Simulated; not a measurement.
# N4Rh3, a composed functional: a self-consistent calculation at fixed positions

Program: an electronic-structure code (development build), plane waves with its own PAW datasets. The cell is a known structure type with other elements put in, at an estimated volume. It was generated, and needn't be a real material.

## Input

Lengths are in Å, energies in eV and positions fractional. Keys for the starting density, mixing and convergence are left out.

```yaml
crystal:
  lattice:
    - [-3.03560976, 3.03560976, 3.03560976]
    - [3.03560976, -3.03560976, 3.03560976]
    - [3.03560976, 3.03560976, -3.03560976]
  atoms:
    - { symbol: "N", position: [0.5, 0.5, 0.5] }
    - { symbol: "N", position: [0.0, 0.0, 0.5] }
    - { symbol: "N", position: [0.5, 0.0, 0.0] }
    - { symbol: "N", position: [0.0, 0.5, 0.0] }
    - { symbol: Rh, position: [0.0, 0.5, 0.5] }
    - { symbol: Rh, position: [0.5, 0.0, 0.5] }
    - { symbol: Rh, position: [0.5, 0.5, 0.0] }
kpoints:
  mp_grid: { grid: [3, 3, 3], shift: [0, 0, 0] }
magnetization:
  spin_polarized: false
scf:
  occupations: { method: fermi_dirac }
hamiltonian:
  pseudopotentials: { kind: paw }
  xc:
    exchange: pbe
    correlation: pbe
    exx: { coeff: 0.428, omega: 0.11 }
basis:
  ecutwfc: 420
```

## Result

The hybrid ran on the mesh above. Its free energy and density were then corrected to a 4×4×4 mesh, by adding the change that a PBE run showed between the two meshes.

- Free energy: -20726.4991 eV per cell, -2960.9284 eV per atom (its zero depends on the PAW datasets)
- Valence electrons: 71
- k-points at the start of the run: 4
- Spin: not polarised

Electrons near each atom are the smooth valence density's integral over a sphere (radii in Å: N 1.02, Rh 1.40). The spheres may overlap, only waves up to 11 Å⁻¹ are summed, and the values aren't ionic charges.

| Atom | Electrons |
|---|---|
| N 1 | 4.18 |
| N 2 | 4.18 |
| N 3 | 4.18 |
| N 4 | 4.18 |
| Rh 5 | 15.59 |
| Rh 6 | 15.59 |
| Rh 7 | 15.59 |

Long-wave Fourier components of the smooth valence density, as its integral over the cell times exp(-iG·r), in electrons:

| h k l | d, Å | Re | Im |
|---|---|---|---|
| 0 0 1 | 4.293 | -13.2 | 0.00 |
| 0 1 0 | 4.293 | -13.2 | 0.00 |
| 0 1 -1 | 4.293 | -13.2 | 0.00 |
| 1 0 0 | 4.293 | -13.2 | 0.00 |
| 1 0 -1 | 4.293 | -13.2 | 0.00 |
| 1 -1 0 | 4.293 | -13.2 | 0.00 |
| 1 1 -1 | 3.036 | 19.2 | 0.00 |
| 1 -1 1 | 3.036 | 19.2 | 0.00 |
| 1 -1 -1 | 3.036 | 19.2 | 0.00 |
| 0 1 1 | 2.479 | -8.77 | 0.00 |
| 0 1 -2 | 2.479 | -8.77 | 0.00 |
| 1 0 1 | 2.479 | -8.77 | 0.00 |
| 1 0 -2 | 2.479 | -8.77 | 0.00 |
| 1 -2 0 | 2.479 | -8.77 | 0.00 |

This state isn't known to be the ground state.
